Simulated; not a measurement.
# Mn2W2O8, a composed functional: a self-consistent calculation at fixed positions

Program: an electronic-structure code (development build), plane waves with its own PAW datasets. The cell matches entry 9013908 of the Crystallography Open Database, at 1.009 times its volume per atom.

## Input

Lengths are in Å, energies in eV and positions fractional. Keys for the starting density, mixing and convergence are left out.

```yaml
crystal:
  lattice:
    - [4.84182322, 0.0, 0.0]
    - [0.0, 5.77785355, 0.0]
    - [-0.09971085, 0.0, 5.01062561]
  atoms:
    - { symbol: Mn, position: [0.5, 0.6849, 0.25] }
    - { symbol: Mn, position: [0.5, 0.3151, 0.75] }
    - { symbol: W, position: [0.0, 0.18, 0.25] }
    - { symbol: W, position: [0.0, 0.82, 0.75] }
    - { symbol: O, position: [0.211, 0.102, 0.941] }
    - { symbol: O, position: [0.789, 0.102, 0.559] }
    - { symbol: O, position: [0.789, 0.898, 0.059] }
    - { symbol: O, position: [0.211, 0.898, 0.441] }
    - { symbol: O, position: [0.25, 0.375, 0.392] }
    - { symbol: O, position: [0.75, 0.375, 0.108] }
    - { symbol: O, position: [0.75, 0.625, 0.608] }
    - { symbol: O, position: [0.25, 0.625, 0.892] }
kpoints:
  mp_grid: { grid: [4, 3, 4], shift: [0.0, 0.5, 0.5] }
magnetization:
  spin_polarized: false
scf:
  occupations: { method: fermi_dirac }
  lower_state_search: "off"
hamiltonian:
  pseudopotentials: { kind: paw }
  xc: { exchange: { b88: 0.59, slater: 0.41 }, correlation: pbe }
basis:
  ecutwfc: 420
```

## Result

- Free energy: -32747.3051 eV per cell, -2728.9421 eV per atom (its zero depends on the PAW datasets)
- Energy extrapolated to zero smearing: -32747.0318 eV per cell
- Valence electrons: 106
- k-points at the start of the run: 16
- Spin: not polarised

Electrons near each atom are the smooth valence density's integral over a sphere (radii in Å: Mn 1.40, W 1.40, O 0.95). The spheres may overlap, only waves up to 11 Å⁻¹ are summed, and the values aren't ionic charges.

| Atom | Electrons |
|---|---|
| Mn 1 | 14.19 |
| Mn 2 | 14.19 |
| W 3 | 13.63 |
| W 4 | 13.63 |
| O 5 | 5.72 |
| O 6 | 5.72 |
| O 7 | 5.72 |
| O 8 | 5.72 |
| O 9 | 5.72 |
| O 10 | 5.72 |
| O 11 | 5.72 |
| O 12 | 5.72 |

Long-wave Fourier components of the smooth valence density, as its integral over the cell times exp(-iG·r), in electrons:

| h k l | d, Å | Re | Im |
|---|---|---|---|
| 0 1 0 | 5.778 | 1.20 | 0.00 |
| 1 0 0 | 4.841 | 0.64 | 0.00 |
| 0 1 1 | 3.785 | 0.74 | 0.00 |
| 0 1 -1 | 3.785 | -0.74 | 0.00 |
| 1 1 0 | 3.711 | 20.3 | 0.00 |
| 1 -1 0 | 3.711 | 20.3 | 0.00 |
| 1 1 -1 | 3.004 | 31.0 | 0.00 |
| 1 -1 -1 | 3.004 | -31.0 | 0.00 |
| 1 1 1 | 2.961 | -30.3 | 0.00 |
| 1 -1 1 | 2.961 | 30.3 | 0.00 |
| 0 2 0 | 2.889 | -17.7 | 0.00 |
| 0 0 2 | 2.505 | -15.1 | 0.00 |
| 0 2 1 | 2.503 | -7.11 | 0.00 |
| 0 2 -1 | 2.503 | 7.11 | 0.00 |

This state isn't known to be the ground state.
